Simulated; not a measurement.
# Cr4Se8Ga, PBE: a self-consistent calculation at fixed positions

Program: an electronic-structure code (development build), plane waves with its own PAW datasets. The cell is a known structure type with other elements put in, at an estimated volume. It was generated, and needn't be a real material.

## Input

Lengths are in Å, energies in eV and positions fractional. Keys for the starting density, mixing and convergence are left out.

```yaml
crystal:
  lattice:
    - [7.043621, 0.0, 0.0]
    - [3.460735, 6.134814, 0.0]
    - [3.460735, 2.021163, 5.792306]
  atoms:
    - { symbol: Cr, position: [0.4016, 0.4016, 0.4016] }
    - { symbol: Se, position: [0.64, 0.64, 0.64] }
    - { symbol: Se, position: [0.138, 0.138, 0.138] }
    - { symbol: Se, position: [0.142, 0.142, 0.593] }
    - { symbol: Se, position: [0.593, 0.142, 0.142] }
    - { symbol: Se, position: [0.142, 0.593, 0.142] }
    - { symbol: Ga, position: [0.0, 0.0, 0.0] }
    - { symbol: Cr, position: [0.399, 0.399, 0.804] }
    - { symbol: Cr, position: [0.804, 0.399, 0.399] }
    - { symbol: Cr, position: [0.399, 0.804, 0.399] }
    - { symbol: Se, position: [0.64, 0.64, 0.09] }
    - { symbol: Se, position: [0.09, 0.64, 0.64] }
    - { symbol: Se, position: [0.64, 0.09, 0.64] }
kpoints:
  mp_grid: { grid: [3, 3, 3], shift: [0.0, 0.0, 0.0] }
magnetization:
  spin_polarized: false
scf:
  occupations: { method: gaussian, width: 0.1948 }
  lower_state_search: "off"
hamiltonian:
  pseudopotentials: { kind: paw }
  xc: pbe
basis:
  ecutwfc: 420
```

## Result

- Free energy: -61052.2212 eV per cell, -4696.3247 eV per atom (its zero depends on the PAW datasets)
- Energy extrapolated to zero smearing: -61052.1283 eV per cell
- Valence electrons: 197
- k-points at the start of the run: 6
- Spin: not polarised

Electrons near each atom are the smooth valence density's integral over a sphere (radii in Å: Cr 1.40, Se 1.40, Ga 1.40). The spheres may overlap, only waves up to 11 Å⁻¹ are summed, and the values aren't ionic charges.

| Atom | Electrons |
|---|---|
| Cr 1 | 13.51 |
| Se 2 | 15.05 |
| Se 3 | 15.08 |
| Se 4 | 15.08 |
| Se 5 | 15.08 |
| Se 6 | 15.08 |
| Ga 7 | 12.34 |
| Cr 8 | 13.44 |
| Cr 9 | 13.44 |
| Cr 10 | 13.44 |
| Se 11 | 15.11 |
| Se 12 | 15.11 |
| Se 13 | 15.11 |

Long-wave Fourier components of the smooth valence density, as its integral over the cell times exp(-iG·r), in electrons:

| h k l | d, Å | Re | Im |
|---|---|---|---|
| 0 1 0 | 5.792 | -14.4 | -10.1 |
| 1 0 0 | 5.792 | -14.4 | -10.1 |
| 0 0 1 | 5.792 | -14.4 | -10.1 |
| 1 1 1 | 5.726 | -13.2 | 8.50 |
| 0 1 1 | 5.002 | 9.27 | 0.47 |
| 1 0 1 | 5.002 | 9.27 | 0.47 |
| 1 1 0 | 5.002 | 9.27 | 0.47 |
| 1 -1 0 | 3.552 | 15.6 | 0.00 |
| 1 0 -1 | 3.552 | 15.6 | 0.00 |
| 0 1 -1 | 3.552 | 15.6 | 0.00 |
| 1 2 1 | 3.522 | 15.5 | -0.79 |
| 2 1 1 | 3.522 | 15.5 | -0.79 |
| 1 1 2 | 3.522 | 15.5 | -0.79 |
| 1 1 -1 | 3.028 | 17.4 | 13.1 |

This state isn't known to be the ground state.
